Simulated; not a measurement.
# Ge6ZrCo6, PBE: a self-consistent calculation at fixed positions

Program: an electronic-structure code (development build), plane waves with its own PAW datasets. The cell matches entry 1535621 of the Crystallography Open Database, at 1.008 times its volume per atom.

## Input

Lengths are in Å, energies in eV and positions fractional. Keys for the starting density, mixing and convergence are left out.

```yaml
crystal:
  lattice:
    - [2.536808, 4.393875, 0.0]
    - [-2.536808, 4.393875, 0.0]
    - [0.0, 0.0, 7.827463]
  atoms:
    - { symbol: Ge, position: [0.3333, 0.3334, 0.0] }
    - { symbol: Ge, position: [0.6666, 0.6667, 0.0] }
    - { symbol: Ge, position: [0.0, 0.0, 0.3418] }
    - { symbol: Ge, position: [0.0, 0.0, 0.6582] }
    - { symbol: Zr, position: [0.0, 0.0, 0.0] }
    - { symbol: Co, position: [0.5, 0.5, 0.2491] }
    - { symbol: Co, position: [0.5, 0.0, 0.2491] }
    - { symbol: Co, position: [0.0, 0.5, 0.2491] }
    - { symbol: Co, position: [0.0, 0.5, 0.7509] }
    - { symbol: Co, position: [0.5, 0.0, 0.7509] }
    - { symbol: Co, position: [0.5, 0.5, 0.7509] }
    - { symbol: Ge, position: [0.3333, 0.3334, 0.5] }
    - { symbol: Ge, position: [0.6666, 0.6667, 0.5] }
kpoints:
  mp_grid: { grid: [4, 4, 3], shift: [0.0, 0.0, 0.0] }
magnetization:
  spin_polarized: false
scf:
  occupations: { method: fermi_dirac }
  lower_state_search: "off"
hamiltonian:
  pseudopotentials: { kind: paw }
  xc: pbe
basis:
  ecutwfc: 420
```

## Result

- Free energy: -60714.9657 eV per cell, -4670.3820 eV per atom (its zero depends on the PAW datasets)
- Energy extrapolated to zero smearing: -60714.8189 eV per cell
- Valence electrons: 198
- k-points at the start of the run: 14
- Spin: not polarised

Electrons near each atom are the smooth valence density's integral over a sphere (radii in Å: Ge 1.40, Zr 1.40, Co 1.39). The spheres may overlap, only waves up to 11 Å⁻¹ are summed, and the values aren't ionic charges.

| Atom | Electrons |
|---|---|
| Ge 1 | 13.43 |
| Ge 2 | 13.43 |
| Ge 3 | 13.10 |
| Ge 4 | 13.10 |
| Zr 5 | 10.18 |
| Co 6 | 17.08 |
| Co 7 | 17.07 |
| Co 8 | 17.07 |
| Co 9 | 17.07 |
| Co 10 | 17.07 |
| Co 11 | 17.08 |
| Ge 12 | 13.32 |
| Ge 13 | 13.32 |

Long-wave Fourier components of the smooth valence density, as its integral over the cell times exp(-iG·r), in electrons:

| h k l | d, Å | Re | Im |
|---|---|---|---|
| 0 0 1 | 7.827 | -3.08 | 0.00 |
| 0 1 0 | 4.394 | -21.0 | 0.01 |
| 1 0 0 | 4.394 | -21.0 | -0.01 |
| 1 1 0 | 4.394 | -20.9 | 0.00 |
| 0 0 2 | 3.914 | -42.2 | 0.00 |
| 0 1 1 | 3.832 | -4.54 | 0.00 |
| 0 1 -1 | 3.832 | -4.54 | 0.00 |
| 1 0 1 | 3.832 | -4.54 | 0.00 |
| 1 0 -1 | 3.832 | -4.54 | 0.00 |
| 1 1 1 | 3.832 | -4.54 | 0.00 |
| 1 1 -1 | 3.832 | -4.54 | 0.00 |
| 0 1 2 | 2.922 | 3.86 | 0.01 |
| 0 1 -2 | 2.922 | 3.86 | 0.01 |
| 1 0 2 | 2.922 | 3.86 | -0.01 |

This state isn't known to be the ground state.
